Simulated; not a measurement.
# Be2Li2P2, r2SCAN: a self-consistent calculation at fixed positions

Program: an electronic-structure code (development build), plane waves with its own PAW datasets. The cell is a known structure type with other elements put in, at an estimated volume, with no exact symmetry. It was generated, and needn't be a real material. It carries a charge of -2 e.

## Input

Lengths are in Å, energies in eV and positions fractional. Keys for the starting density, mixing and convergence are left out.

```yaml
crystal:
  lattice:
    - [3.49384554, -0.06899463, 0.00990681]
    - [-0.06899463, 3.44902162, 0.02504392]
    - [0.01652157, 0.04176524, 5.96061554]
  atoms:
    - { symbol: Be, position: [0.962061, 0.005728, 0.008842] }
    - { symbol: Be, position: [0.461444, 0.505616, 0.003244] }
    - { symbol: Li, position: [0.442556, 0.974693, 0.659789] }
    - { symbol: Li, position: [0.935049, 0.592407, 0.378658] }
    - { symbol: P, position: [0.596868, 0.01277, 0.280087] }
    - { symbol: P, position: [0.998066, 0.498353, 0.806438] }
kpoints:
  mp_grid: { grid: [5, 5, 3], shift: [0.0, 0.5, 0.5] }
magnetization:
  spin_polarized: false
scf:
  occupations: { method: cold, width: 0.0227 }
  lower_state_search: "off"
hamiltonian:
  pseudopotentials: { kind: paw }
  xc: r2scan
total_charge: -2
basis:
  ecutwfc: 500
```

## Result

- Free energy: -2100.4839 eV per cell, -350.0807 eV per atom (its zero depends on the PAW datasets)
- Energy extrapolated to zero smearing: -2100.4838 eV per cell
- Valence electrons: 22
- k-points at the start of the run: 38
- Spin: not polarised

Electrons near each atom are the smooth valence density's integral over a sphere (radii in Å: Be 1.31, Li 1.40, P 1.39). The spheres may overlap, only waves up to 11 Å⁻¹ are summed, and the values aren't ionic charges.

| Atom | Electrons |
|---|---|
| Be 1 | 2.73 |
| Be 2 | 2.57 |
| Li 3 | 3.35 |
| Li 4 | 3.67 |
| P 5 | 5.11 |
| P 6 | 5.28 |

Long-wave Fourier components of the smooth valence density, as the integral over the cell of the density times exp(-iG·r), in electrons:

| h k l | d, Å | Re | Im |
|---|---|---|---|
| 0 0 1 | 5.960 | 0.35 | 0.04 |
| 1 0 0 | 3.492 | 0.38 | 1.57 |
| 0 1 0 | 3.447 | 0.36 | 1.24 |
| 1 0 1 | 3.021 | 2.83 | 0.12 |
| 1 0 -1 | 3.005 | -1.55 | -1.01 |
| 0 1 1 | 3.003 | -0.51 | -1.88 |
| 0 0 2 | 2.980 | -2.57 | 2.07 |
| 0 1 -1 | 2.965 | -1.17 | 0.07 |
| 1 -1 0 | 2.503 | -4.00 | -0.92 |
| 1 1 0 | 2.406 | -4.24 | 0.24 |
| 1 -1 -1 | 2.313 | 1.95 | 2.08 |
| 1 -1 1 | 2.303 | 1.40 | 0.35 |
| 1 0 2 | 2.273 | -0.57 | 2.80 |
| 0 1 2 | 2.271 | -1.46 | -3.02 |

This state isn't known to be the ground state.
